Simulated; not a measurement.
# Lu4Ir4Si4, a composed functional: a self-consistent calculation at fixed positions

Program: an electronic-structure code (development build), plane waves with its own PAW datasets. The cell is a crystal's, with a point defect. It was generated, and needn't be a real material.

## Input

Lengths are in Å, energies in eV and positions fractional. Keys for the starting density, mixing and convergence are left out.

```yaml
crystal:
  lattice:
    - [6.44249, -0.099435, -0.004108]
    - [-0.061833, 4.063593, 0.0353]
    - [-0.004594, 0.063487, 7.129519]
  atoms:
    - { symbol: Lu, position: [0.338974, 0.250215, 0.429448] }
    - { symbol: Ir, position: [0.153333, 0.725531, 0.9367] }
    - { symbol: Ir, position: [0.835068, 0.262268, 0.066317] }
    - { symbol: Ir, position: [0.641273, 0.753469, 0.565998] }
    - { symbol: Ir, position: [0.981643, 0.238745, 0.691634] }
    - { symbol: Lu, position: [0.513105, 0.767799, 0.184354] }
    - { symbol: Lu, position: [0.490528, 0.270997, 0.825862] }
    - { symbol: Lu, position: [0.033181, 0.741212, 0.318371] }
    - { symbol: Si, position: [0.195142, 0.257956, 0.118794] }
    - { symbol: Si, position: [0.286871, 0.747194, 0.606265] }
    - { symbol: Si, position: [0.704791, 0.270021, 0.394747] }
    - { symbol: Si, position: [0.788366, 0.728252, 0.89822] }
kpoints:
  mp_grid: { grid: [3, 5, 3], shift: [0.0, 0.5, 0.5] }
magnetization:
  spin_polarized: false
scf:
  occupations: { method: fermi_dirac, width: 0.1089 }
  lower_state_search: "off"
hamiltonian:
  pseudopotentials: { kind: paw }
  xc:
    exchange: { pbe: { weight: 1.0, kappa: 0.524, mu: 0.2526 } }
    correlation: pbesol
basis:
  ecutwfc: 420
```

## Result

- Free energy: -109598.8126 eV per cell, -9133.2344 eV per atom (its zero depends on the PAW datasets)
- Energy extrapolated to zero smearing: -109598.6842 eV per cell
- Valence electrons: 184
- k-points at the start of the run: 23
- Spin: not polarised

Electrons near each atom are the smooth valence density's integral over a sphere (radii in Å: Lu 1.40, Ir 1.40, Si 1.40). The spheres may overlap, only waves up to 11 Å⁻¹ are summed, and the values aren't ionic charges.

| Atom | Electrons |
|---|---|
| Lu 1 | 23.92 |
| Ir 2 | 16.35 |
| Ir 3 | 16.44 |
| Ir 4 | 16.39 |
| Ir 5 | 15.80 |
| Lu 6 | 23.28 |
| Lu 7 | 23.20 |
| Lu 8 | 23.29 |
| Si 9 | 4.32 |
| Si 10 | 4.17 |
| Si 11 | 4.07 |
| Si 12 | 4.16 |

Long-wave Fourier components of the smooth valence density, as its integral over the cell times exp(-iG·r), in electrons:

| h k l | d, Å | Re | Im |
|---|---|---|---|
| 0 0 1 | 7.129 | -2.19 | -11.5 |
| 1 0 0 | 6.440 | -13.3 | -9.49 |
| 1 0 -1 | 4.781 | 7.76 | 12.8 |
| 1 0 1 | 4.777 | -3.63 | 4.41 |
| 0 1 0 | 4.062 | -3.98 | -0.13 |
| 0 0 2 | 3.564 | -7.51 | 13.8 |
| 0 1 1 | 3.556 | 32.7 | -0.80 |
| 0 1 -1 | 3.503 | -38.3 | 4.41 |
| 1 -1 0 | 3.484 | 1.67 | -9.07 |
| 1 1 0 | 3.389 | -4.56 | 11.5 |
| 2 0 0 | 3.220 | 38.7 | -1.01 |
| 1 -1 -1 | 3.150 | -34.3 | 0.93 |
| 1 0 -2 | 3.120 | -30.6 | -4.95 |
| 1 0 2 | 3.117 | 31.5 | -0.35 |

This state isn't known to be the ground state.
